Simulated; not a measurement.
# Fe2Al4O8, PBE: a self-consistent calculation at fixed positions

Program: an electronic-structure code (development build), plane waves with its own PAW datasets. The cell matches entry 9000939 of the Crystallography Open Database, at 1.012 times its volume per atom.

## Input

Lengths are in Å, energies in eV and positions fractional. Keys for the starting density, mixing and convergence are left out.

```yaml
crystal:
  lattice:
    - [0.0, 4.094759, 4.094759]
    - [4.094759, 0.0, 4.094759]
    - [4.094759, 4.094759, 0.0]
  atoms:
    - { symbol: Fe, position: [0.125, 0.125, 0.125] }
    - { symbol: Fe, position: [0.875, 0.875, 0.875] }
    - { symbol: Al, position: [0.5, 0.5, 0.5] }
    - { symbol: Al, position: [0.0, 0.5, 0.5] }
    - { symbol: Al, position: [0.5, 0.5, 0.0] }
    - { symbol: Al, position: [0.5, 0.0, 0.5] }
    - { symbol: O, position: [0.2633, 0.2633, 0.2633] }
    - { symbol: O, position: [0.2899, 0.7367, 0.7367] }
    - { symbol: O, position: [0.2633, 0.2633, 0.7101] }
    - { symbol: O, position: [0.7367, 0.2899, 0.7367] }
    - { symbol: O, position: [0.7101, 0.2633, 0.2633] }
    - { symbol: O, position: [0.7367, 0.7367, 0.7367] }
    - { symbol: O, position: [0.2633, 0.7101, 0.2633] }
    - { symbol: O, position: [0.7367, 0.7367, 0.2899] }
kpoints:
  mp_grid: { grid: [4, 4, 4], shift: [0.0, 0.0, 0.0] }
magnetization:
  spin_polarized: false
scf:
  occupations: { method: fermi_dirac }
  lower_state_search: "off"
hamiltonian:
  pseudopotentials: { kind: paw }
  xc: pbe
basis:
  ecutwfc: 420
```

## Result

- Free energy: -15660.0733 eV per cell, -1118.5767 eV per atom (its zero depends on the PAW datasets)
- Energy extrapolated to zero smearing: -15659.8280 eV per cell
- Valence electrons: 92
- k-points at the start of the run: 8
- Spin: not polarised

Electrons near each atom are the smooth valence density's integral over a sphere (radii in Å: Fe 1.40, Al 1.40, O 0.95). The spheres may overlap, only waves up to 11 Å⁻¹ are summed, and the values aren't ionic charges.

| Atom | Electrons |
|---|---|
| Fe 1 | 15.95 |
| Fe 2 | 15.95 |
| Al 3 | 3.53 |
| Al 4 | 3.53 |
| Al 5 | 3.53 |
| Al 6 | 3.53 |
| O 7 | 5.82 |
| O 8 | 5.82 |
| O 9 | 5.82 |
| O 10 | 5.82 |
| O 11 | 5.82 |
| O 12 | 5.82 |
| O 13 | 5.82 |
| O 14 | 5.82 |

Long-wave Fourier components of the smooth valence density, as its integral over the cell times exp(-iG·r), in electrons:

| h k l | d, Å | Re | Im |
|---|---|---|---|
| 0 0 1 | 4.728 | 11.0 | 0.00 |
| 0 1 0 | 4.728 | 11.0 | 0.00 |
| 1 0 0 | 4.728 | 11.0 | 0.00 |
| 1 1 1 | 4.728 | -11.0 | 0.00 |
| 0 1 -1 | 2.895 | 23.3 | 0.00 |
| 1 0 -1 | 2.895 | 23.3 | 0.00 |
| 1 1 2 | 2.895 | -23.3 | 0.00 |
| 1 2 1 | 2.895 | -23.3 | 0.00 |
| 1 -1 0 | 2.895 | 23.3 | 0.00 |
| 2 1 1 | 2.895 | -23.3 | 0.00 |
| 0 1 2 | 2.469 | -13.2 | 0.00 |
| 0 2 1 | 2.469 | -13.2 | 0.00 |
| 1 0 2 | 2.469 | -13.2 | 0.00 |
| 1 1 -1 | 2.469 | 13.2 | 0.00 |

This state isn't known to be the ground state.
